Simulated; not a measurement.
# Ba4Sn2Ga2N2, ωPBEh: a self-consistent calculation at fixed positions

Program: an electronic-structure code (development build), plane waves with its own PAW datasets. The cell is a known structure type with other elements put in, then strained and with its atoms displaced. It was generated, and needn't be a real material.

## Input

Lengths are in Å, energies in eV and positions fractional. Keys for the starting density, mixing and convergence are left out.

```yaml
crystal:
  lattice:
    - [7.122029, -0.012992, -0.02618]
    - [-0.007545, 4.127081, 0.014037]
    - [-2.991417, 0.034784, 8.685434]
  atoms:
    - { symbol: Ba, position: [0.779939, 0.244128, 0.040012] }
    - { symbol: Ba, position: [0.224653, 0.748132, 0.958067] }
    - { symbol: Ba, position: [0.811765, 0.240091, 0.60726] }
    - { symbol: Ba, position: [0.197608, 0.757211, 0.381028] }
    - { symbol: Sn, position: [0.338318, 0.252031, 0.69928] }
    - { symbol: Sn, position: [0.664563, 0.763091, 0.269454] }
    - { symbol: Ga, position: [0.461603, 0.259391, 0.239235] }
    - { symbol: Ga, position: [0.535765, 0.749109, 0.741733] }
    - { symbol: "N", position: [0.175827, 0.237858, 0.180563] }
    - { symbol: "N", position: [0.811131, 0.746219, 0.818879] }
kpoints:
  mp_grid: { grid: [2, 3, 1], shift: [0, 0, 0] }
magnetization:
  spin_polarized: false
scf:
  occupations: { method: fermi_dirac, width: 0.093 }
hamiltonian:
  pseudopotentials: { kind: paw }
  xc: wpbeh
basis:
  ecutwfc: 420
```

## Result

The hybrid ran on the mesh above. Its free energy and density were then corrected to a 3×4×2 mesh, by adding the change that a PBE run showed between the two meshes.

- Free energy: -44190.1834 eV per cell, -4419.0183 eV per atom (its zero depends on the PAW datasets)
- Valence electrons: 104
- k-points at the start of the run: 4
- Spin: not polarised

Electrons near each atom are the smooth valence density's integral over a sphere (radii in Å: Ba 1.40, Sn 1.40, Ga 1.40, N 1.02). The spheres may overlap, only waves up to 11 Å⁻¹ are summed, and the values aren't ionic charges.

| Atom | Electrons |
|---|---|
| Ba 1 | 7.42 |
| Ba 2 | 7.40 |
| Ba 3 | 7.38 |
| Ba 4 | 7.41 |
| Sn 5 | 12.59 |
| Sn 6 | 12.59 |
| Ga 7 | 12.52 |
| Ga 8 | 12.66 |
| N 9 | 4.75 |
| N 10 | 4.77 |

Long-wave Fourier components of the smooth valence density, as its integral over the cell times exp(-iG·r), in electrons:

| h k l | d, Å | Re | Im |
|---|---|---|---|
| 0 0 1 | 8.674 | 2.26 | -0.93 |
| 1 0 0 | 6.725 | -24.0 | -0.12 |
| 1 0 -1 | 6.439 | 1.19 | 1.75 |
| 1 0 1 | 4.628 | 4.22 | 1.19 |
| 1 0 -2 | 4.356 | 28.2 | -4.68 |
| 0 0 2 | 4.337 | -34.2 | -6.08 |
| 0 1 0 | 4.127 | 0.98 | -0.01 |
| 0 1 1 | 3.736 | -5.04 | 0.10 |
| 0 1 -1 | 3.717 | 4.52 | 1.63 |
| 2 0 -1 | 3.554 | 12.8 | -1.99 |
| 1 -1 0 | 3.519 | 11.3 | 1.36 |
| 1 1 0 | 3.516 | -10.1 | 0.26 |
| 1 -1 -1 | 3.485 | 5.43 | 0.07 |
| 1 1 -1 | 3.465 | -6.02 | 0.12 |

This state isn't known to be the ground state.
